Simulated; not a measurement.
# S8Sc4Mn2, PBE: a self-consistent calculation at fixed positions

Program: an electronic-structure code (development build), plane waves with its own PAW datasets. The cell is strained, with displaced atoms. It was generated, and needn't be a real material.

## Input

Lengths are in Å, energies in eV and positions fractional. Keys for the starting density, mixing and convergence are left out.

```yaml
crystal:
  lattice:
    - [0.092772, 5.27346, 5.140604]
    - [5.301272, -0.1159, 5.349276]
    - [5.085201, 5.26606, 0.100172]
  atoms:
    - { symbol: S, position: [0.310987, 0.232859, 0.220449] }
    - { symbol: S, position: [0.285695, 0.764345, 0.733614] }
    - { symbol: S, position: [0.265361, 0.278416, 0.730295] }
    - { symbol: S, position: [0.747767, 0.263355, 0.781111] }
    - { symbol: S, position: [0.721058, 0.293183, 0.203502] }
    - { symbol: S, position: [0.722425, 0.749655, 0.773643] }
    - { symbol: S, position: [0.320237, 0.713181, 0.264693] }
    - { symbol: S, position: [0.739894, 0.694909, 0.333175] }
    - { symbol: Sc, position: [0.537159, 0.439239, 0.551983] }
    - { symbol: Sc, position: [0.033509, 0.470065, 0.53122] }
    - { symbol: Sc, position: [0.46307, 0.521632, 0.99123] }
    - { symbol: Sc, position: [0.490353, 0.967388, 0.51157] }
    - { symbol: Mn, position: [0.100553, 0.131728, 0.160441] }
    - { symbol: Mn, position: [0.833758, 0.901169, 0.85133] }
kpoints:
  mp_grid: { grid: [3, 3, 3], shift: [0.0, 0.5, 0.0] }
magnetization:
  spin_polarized: false
scf:
  occupations: { method: fermi_dirac }
  lower_state_search: "off"
hamiltonian:
  pseudopotentials: { kind: paw }
  xc: pbe
basis:
  ecutwfc: 420
```

## Result

- Free energy: -23569.2075 eV per cell, -1683.5148 eV per atom (its zero depends on the PAW datasets)
- Energy extrapolated to zero smearing: -23568.8167 eV per cell
- Valence electrons: 122
- k-points at the start of the run: 14
- Spin: not polarised

Electrons near each atom are the smooth valence density's integral over a sphere (radii in Å: S 1.32, Sc 1.40, Mn 1.40). The spheres may overlap, only waves up to 11 Å⁻¹ are summed, and the values aren't ionic charges.

| Atom | Electrons |
|---|---|
| S 1 | 5.47 |
| S 2 | 5.63 |
| S 3 | 5.55 |
| S 4 | 5.57 |
| S 5 | 5.37 |
| S 6 | 5.54 |
| S 7 | 5.30 |
| S 8 | 5.45 |
| Sc 9 | 9.90 |
| Sc 10 | 9.62 |
| Sc 11 | 10.00 |
| Sc 12 | 9.96 |
| Mn 13 | 14.16 |
| Mn 14 | 14.36 |

Long-wave Fourier components of the smooth valence density, as its integral over the cell times exp(-iG·r), in electrons:

| h k l | d, Å | Re | Im |
|---|---|---|---|
| 0 1 0 | 6.239 | -2.34 | -4.20 |
| 1 1 1 | 6.060 | -1.66 | 1.37 |
| 1 0 0 | 5.910 | -8.19 | 2.04 |
| 0 0 1 | 5.898 | -2.57 | 6.02 |
| 1 0 1 | 5.326 | -6.51 | -1.22 |
| 1 1 0 | 5.187 | 0.88 | -3.26 |
| 0 1 1 | 5.139 | -3.13 | -2.12 |
| 1 2 1 | 3.764 | -23.5 | 5.75 |
| 0 1 -1 | 3.753 | 21.4 | -0.20 |
| 1 -1 0 | 3.741 | 21.3 | 8.39 |
| 2 1 1 | 3.680 | -22.1 | -13.5 |
| 1 1 2 | 3.657 | -21.4 | -1.35 |
| 1 0 -1 | 3.547 | 21.6 | 5.02 |
| 1 -1 1 | 3.250 | 19.8 | 5.05 |

This state isn't known to be the ground state.
